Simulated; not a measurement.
# LaSb, PBE: a self-consistent calculation at fixed positions

Program: an electronic-structure code (development build), plane waves with its own PAW datasets. The cell matches entry 1538267 of the Crystallography Open Database, at 0.984 times its volume per atom.

## Input

Lengths are in Å, energies in eV and positions fractional. Keys for the starting density, mixing and convergence are left out.

```yaml
crystal:
  lattice:
    - [0.0, 3.233695, 3.233695]
    - [3.233695, 0.0, 3.233695]
    - [3.233695, 3.233695, 0.0]
  atoms:
    - { symbol: La, position: [0.0, 0.0, 0.0] }
    - { symbol: Sb, position: [0.5, 0.5, 0.5] }
kpoints:
  mp_grid: { grid: [5, 5, 5], shift: [0.0, 0.0, 0.0] }
magnetization:
  spin_polarized: false
scf:
  occupations: { method: cold, width: 0.026 }
  lower_state_search: "off"
hamiltonian:
  pseudopotentials: { kind: paw }
  xc: pbe
basis:
  ecutwfc: 420
```

## Result

- Free energy: -12737.1003 eV per cell, -6368.5502 eV per atom (its zero depends on the PAW datasets)
- Energy extrapolated to zero smearing: -12737.1002 eV per cell
- Valence electrons: 26
- k-points at the start of the run: 10
- Spin: not polarised

Electrons near each atom are the smooth valence density's integral over a sphere (radii in Å: La 1.40, Sb 1.40). The spheres may overlap, only waves up to 11 Å⁻¹ are summed, and the values aren't ionic charges.

| Atom | Electrons |
|---|---|
| La 1 | 8.18 |
| Sb 2 | 13.28 |

Long-wave Fourier components of the smooth valence density, as its integral over the cell times exp(-iG·r), in electrons:

| h k l | d, Å | Re | Im |
|---|---|---|---|
| 0 0 1 | 3.734 | -5.07 | 0.00 |
| 0 1 0 | 3.734 | -5.07 | 0.00 |
| 1 0 0 | 3.734 | -5.07 | 0.00 |
| 1 1 1 | 3.734 | -5.07 | 0.00 |
| 0 1 1 | 3.234 | 13.9 | 0.00 |
| 1 0 1 | 3.234 | 13.9 | 0.00 |
| 1 1 0 | 3.234 | 13.9 | 0.00 |
| 0 1 -1 | 2.287 | 9.00 | 0.00 |
| 1 0 -1 | 2.287 | 9.00 | 0.00 |
| 1 1 2 | 2.287 | 9.00 | 0.00 |
| 1 2 1 | 2.287 | 9.00 | 0.00 |
| 1 -1 0 | 2.287 | 9.00 | 0.00 |
| 2 1 1 | 2.287 | 9.00 | 0.00 |
| 1 1 -1 | 1.950 | -4.27 | 0.00 |

This state isn't known to be the ground state.
